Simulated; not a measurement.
# Fe2, PBE: a self-consistent calculation at fixed positions

Program: an electronic-structure code (development build), plane waves with its own PAW datasets. The cell is a known structure type with other elements put in, at an estimated volume. It was generated, and needn't be a real material.

## Input

Lengths are in Å, energies in eV and positions fractional. Keys for the starting density, mixing and convergence are left out.

```yaml
crystal:
  lattice:
    - [2.66509215, 0.08968775, 0.00966356]
    - [-1.28199908, 2.13637027, -0.09955222]
    - [-0.12747955, 0.10910826, 3.99455164]
  atoms:
    - { symbol: Fe, position: [0.325291272, 0.663204951, 0.250339203], spin: 3.17, spin_axis: [0.0, 0.0, 1.0] }
    - { symbol: Fe, position: [0.670891394, 0.358417486, 0.72699588], spin: 3.17, spin_axis: [0.86603, 0.0, 0.5] }
kpoints:
  mp_grid: { grid: [8, 8, 5], shift: [0.5, 0.5, 0.5] }
magnetization:
  noncollinear: true
  spin_orbit: false
scf:
  occupations: { method: gaussian, width: 0.2751 }
hamiltonian:
  pseudopotentials: { kind: paw }
  xc: pbe
basis:
  ecutwfc: 420
```

## Result

The moments were held by a constraint that the input above leaves out: spin_locking {"lock_directions": true}.

- Free energy: -8960.5164 eV per cell, -4480.2582 eV per atom (its zero depends on the PAW datasets)
- Energy extrapolated to zero smearing: -8960.4521 eV per cell
- Valence electrons: 32
- k-points at the start of the run: 160
- Spin: spinor wavefunctions
- Total spin moment of the cell: about (1.7, 0.0, 3.0) μB

Electrons near each atom are the smooth valence density's integral over a sphere (radii in Å: Fe 1.40). The spheres may overlap, only waves up to 11 Å⁻¹ are summed, and the values aren't ionic charges. The spin moments are the program's own, under a smooth weight round each atom that overlaps its neighbours', so an atom can show some of a neighbour's spin and they needn't add up to the total.

| Atom | Electrons | Spin moment (x, y, z), μB |
|---|---|---|
| Fe 1 | 16.01 | 0.02, 0.00, 1.94 |
| Fe 2 | 16.01 | 1.67, 0.00, 0.99 |

Long-wave Fourier components of the smooth valence density, as its integral over the cell times exp(-iG·r), in electrons:

| h k l | d, Å | Re | Im |
|---|---|---|---|
| 0 0 1 | 3.996 | -1.92 | -0.14 |
| 1 0 0 | 2.331 | -8.97 | -0.11 |
| 1 -1 0 | 2.217 | -8.34 | -0.67 |
| 0 1 0 | 2.180 | -10.4 | 0.71 |
| 1 0 -1 | 2.041 | 15.6 | -0.93 |
| 0 0 2 | 1.998 | -16.3 | -2.34 |
| 1 0 1 | 1.986 | -14.0 | -1.17 |
| 1 -1 -1 | 1.950 | -13.9 | -0.12 |
| 1 -1 1 | 1.927 | 14.6 | 2.23 |
| 0 1 -1 | 1.926 | -12.3 | 1.72 |
| 0 1 1 | 1.902 | 13.6 | 0.04 |
| 1 0 -2 | 1.541 | 4.06 | -0.53 |
| 1 -1 -2 | 1.495 | 6.85 | -0.43 |
| 1 0 2 | 1.494 | 6.89 | 1.07 |
